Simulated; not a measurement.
# Mo8Ni2Mg4, r2SCAN: a self-consistent calculation at fixed positions

Program: an electronic-structure code (development build), plane waves with its own PAW datasets. The cell is disordered. It was generated, and needn't be a real material.

## Input

Lengths are in Å, energies in eV and positions fractional. Keys for the starting density, mixing and convergence are left out.

```yaml
crystal:
  lattice:
    - [5.675972, -1.102964, 0.101479]
    - [-0.055404, 5.760386, -0.455659]
    - [0.367729, -0.238664, 6.697648]
  atoms:
    - { symbol: Mo, position: [0.139124, 0.208961, 0.37315] }
    - { symbol: Mo, position: [0.769722, 0.925226, 0.521925] }
    - { symbol: Ni, position: [0.511439, 0.535193, 0.459702] }
    - { symbol: Mo, position: [0.728362, 0.233498, 0.245009] }
    - { symbol: Mo, position: [0.638488, 0.143131, 0.863775] }
    - { symbol: Mo, position: [0.768234, 0.566621, 0.739363] }
    - { symbol: Mo, position: [0.496859, 0.512915, 0.093822] }
    - { symbol: Mo, position: [0.078457, 0.07567, 0.797373] }
    - { symbol: Mo, position: [0.88304, 0.837155, 0.138431] }
    - { symbol: Ni, position: [0.071637, 0.422323, 0.043726] }
    - { symbol: Mg, position: [0.395549, 0.894305, 0.335905] }
    - { symbol: Mg, position: [0.296103, 0.826863, 0.979343] }
    - { symbol: Mg, position: [0.193569, 0.50239, 0.708046] }
    - { symbol: Mg, position: [0.02418, 0.615461, 0.414391] }
kpoints:
  mp_grid: { grid: [3, 3, 3], shift: [0.0, 0.0, 0.5] }
magnetization:
  spin_polarized: false
scf:
  occupations: { method: fermi_dirac }
  lower_state_search: "off"
hamiltonian:
  pseudopotentials: { kind: paw }
  xc: r2scan
basis:
  ecutwfc: 500
```

## Result

- Free energy: -59123.2905 eV per cell, -4223.0922 eV per atom (its zero depends on the PAW datasets)
- Energy extrapolated to zero smearing: -59123.0892 eV per cell
- Valence electrons: 188
- k-points at the start of the run: 14
- Spin: not polarised

Electrons near each atom are the smooth valence density's integral over a sphere (radii in Å: Mo 1.40, Ni 1.38, Mg 1.40). The spheres may overlap, only waves up to 11 Å⁻¹ are summed, and the values aren't ionic charges.

| Atom | Electrons |
|---|---|
| Mo 1 | 12.83 |
| Mo 2 | 13.05 |
| Ni 3 | 18.11 |
| Mo 4 | 12.98 |
| Mo 5 | 12.77 |
| Mo 6 | 12.74 |
| Mo 7 | 12.90 |
| Mo 8 | 12.71 |
| Mo 9 | 12.83 |
| Ni 10 | 18.10 |
| Mg 11 | 9.58 |
| Mg 12 | 9.66 |
| Mg 13 | 9.64 |
| Mg 14 | 9.72 |

Long-wave Fourier components of the smooth valence density, as its integral over the cell times exp(-iG·r), in electrons:

| h k l | d, Å | Re | Im |
|---|---|---|---|
| 0 0 1 | 6.657 | 2.62 | -13.6 |
| 1 0 0 | 5.656 | 9.18 | 7.30 |
| 0 1 0 | 5.632 | -19.1 | -1.28 |
| 0 1 -1 | 4.532 | 0.29 | -10.9 |
| 1 -1 0 | 4.445 | 8.41 | 17.2 |
| 1 0 1 | 4.436 | 9.20 | -1.16 |
| 1 0 -1 | 4.195 | 11.7 | -12.2 |
| 0 1 1 | 4.100 | 1.54 | -7.20 |
| 1 -1 1 | 3.929 | -17.5 | -0.02 |
| 1 1 0 | 3.652 | 5.88 | 0.93 |
| 1 -1 -1 | 3.501 | -24.8 | -2.85 |
| 0 0 2 | 3.329 | 10.2 | 12.3 |
| 1 1 -1 | 3.242 | 0.21 | 5.21 |
| 1 1 1 | 3.163 | -1.86 | -3.12 |

This state isn't known to be the ground state.
